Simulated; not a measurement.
# K2OsBr6, PBE: a self-consistent calculation at fixed positions

Program: an electronic-structure code (development build), plane waves with its own PAW datasets. The cell is a slab in vacuum. It was generated, and needn't be a real material.

## Input

Lengths are in Å, energies in eV and positions fractional. Keys for the starting density, mixing and convergence are left out.

```yaml
crystal:
  lattice:
    - [7.262235, 0.0, 0.0]
    - [-3.85549, 6.352911, 0.0]
    - [0.0, 0.0, 23.12685842]
  atoms:
    - { symbol: K, position: [0.636903, 0.377135, 0.46703355] }
    - { symbol: K, position: [0.999289, 0.044245, 0.59602193] }
    - { symbol: Os, position: [0.951069, 0.024481, 0.40095289] }
    - { symbol: Br, position: [0.98434, 0.542052, 0.58947832] }
    - { symbol: Br, position: [0.134138, 0.371324, 0.46527778] }
    - { symbol: Br, position: [0.631657, 0.873215, 0.46280164] }
    - { symbol: Br, position: [0.491556, 0.059995, 0.59660604] }
    - { symbol: Br, position: [0.121054, 0.875797, 0.46151729] }
    - { symbol: Br, position: [0.500172, 0.552114, 0.59904711] }
kpoints:
  mp_grid: { grid: [3, 3, 1], shift: [0.0, 0.0, 0.0] }
magnetization:
  spin_polarized: false
scf:
  occupations: { method: fermi_dirac }
hamiltonian:
  pseudopotentials: { kind: paw }
  xc: pbe
basis:
  ecutwfc: 420
```

## Result

- Free energy: -31160.6865 eV per cell, -3462.2985 eV per atom (its zero depends on the PAW datasets)
- Energy extrapolated to zero smearing: -31160.5274 eV per cell
- Valence electrons: 76
- k-points at the start of the run: 5
- Spin: not polarised

Electrons near each atom are the smooth valence density's integral over a sphere (radii in Å: K 1.40, Os 1.40, Br 1.40). The spheres may overlap, only waves up to 11 Å⁻¹ are summed, and the values aren't ionic charges.

| Atom | Electrons |
|---|---|
| K 1 | 7.78 |
| K 2 | 7.77 |
| Os 3 | 14.49 |
| Br 4 | 5.87 |
| Br 5 | 5.96 |
| Br 6 | 6.04 |
| Br 7 | 5.88 |
| Br 8 | 6.04 |
| Br 9 | 5.89 |

Long-wave Fourier components of the smooth valence density, as its integral over the cell times exp(-iG·r), in electrons:

| h k l | d, Å | Re | Im |
|---|---|---|---|
| 0 0 1 | 23.127 | -66.1 | 1.06 |
| 0 0 2 | 11.563 | 40.8 | 0.14 |
| 0 0 3 | 7.709 | -10.5 | -4.41 |
| 1 -1 0 | 6.400 | 14.8 | 3.92 |
| 0 1 0 | 6.353 | 13.8 | -4.09 |
| 1 0 0 | 6.208 | 13.9 | 6.03 |
| 1 -1 1 | 6.168 | -8.37 | -8.71 |
| 1 -1 -1 | 6.168 | -15.4 | 3.14 |
| 0 1 1 | 6.126 | -11.6 | -3.34 |
| 0 1 -1 | 6.126 | -10.1 | 10.5 |
| 1 0 1 | 5.996 | -8.85 | -12.1 |
| 1 0 -1 | 5.996 | -13.7 | 1.76 |
| 0 0 4 | 5.782 | -13.3 | 10.6 |
| 1 -1 2 | 5.600 | -0.91 | 9.30 |

This state isn't known to be the ground state.
